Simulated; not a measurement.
# Al, PBE: a self-consistent calculation at fixed positions

Program: an electronic-structure code (development build), plane waves with its own PAW datasets. The cell is a known structure type with other elements put in, then strained and with its atoms displaced. It was generated, and needn't be a real material.

## Input

Lengths are in Å, energies in eV and positions fractional. Keys for the starting density, mixing and convergence are left out.

```yaml
crystal:
  lattice:
    - [0.001134, 1.868107, 1.865931]
    - [1.874892, -0.002646, 1.869711]
    - [1.876058, 1.873053, -0.003812]
  atoms:
    - { symbol: Al, position: [0.960013, 0.055312, 0.982015] }
kpoints:
  mp_grid: { grid: [8, 8, 8], shift: [0.0, 0.0, 0.0] }
magnetization:
  spin_polarized: false
scf:
  occupations: { method: fermi_dirac }
  lower_state_search: "off"
hamiltonian:
  pseudopotentials: { kind: paw }
  xc: pbe
basis:
  ecutwfc: 420
```

## Result

- Free energy: -537.2457 eV per cell, -537.2457 eV per atom (its zero depends on the PAW datasets)
- Energy extrapolated to zero smearing: -537.2388 eV per cell
- Valence electrons: 3
- k-points at the start of the run: 260
- Spin: not polarised

Electrons near each atom are the smooth valence density's integral over a sphere (radii in Å: Al 1.40). The spheres may overlap, only waves up to 11 Å⁻¹ are summed, and the values aren't ionic charges.

| Atom | Electrons |
|---|---|
| Al 1 | 2.63 |

Long-wave Fourier components of the smooth valence density, as its integral over the cell times exp(-iG·r), in electrons:

| h k l | d, Å | Re | Im |
|---|---|---|---|
| 0 0 1 | 2.166 | -0.07 | -0.01 |
| 0 1 0 | 2.164 | -0.06 | 0.02 |
| 1 1 1 | 2.160 | -0.07 | 0.00 |
| 1 0 0 | 2.158 | -0.07 | -0.02 |
| 0 1 1 | 1.875 | -0.19 | 0.04 |
| 1 0 1 | 1.872 | -0.18 | -0.07 |
| 1 1 0 | 1.870 | -0.19 | 0.02 |
| 0 1 -1 | 1.325 | -0.06 | 0.03 |
| 1 1 2 | 1.325 | -0.06 | -0.01 |
| 1 0 -1 | 1.324 | -0.06 | -0.01 |
| 1 2 1 | 1.324 | -0.06 | 0.02 |
| 1 -1 0 | 1.324 | -0.05 | -0.04 |
| 2 1 1 | 1.320 | -0.06 | -0.02 |
| 0 1 2 | 1.131 | -0.02 | 0.00 |

This state isn't known to be the ground state.
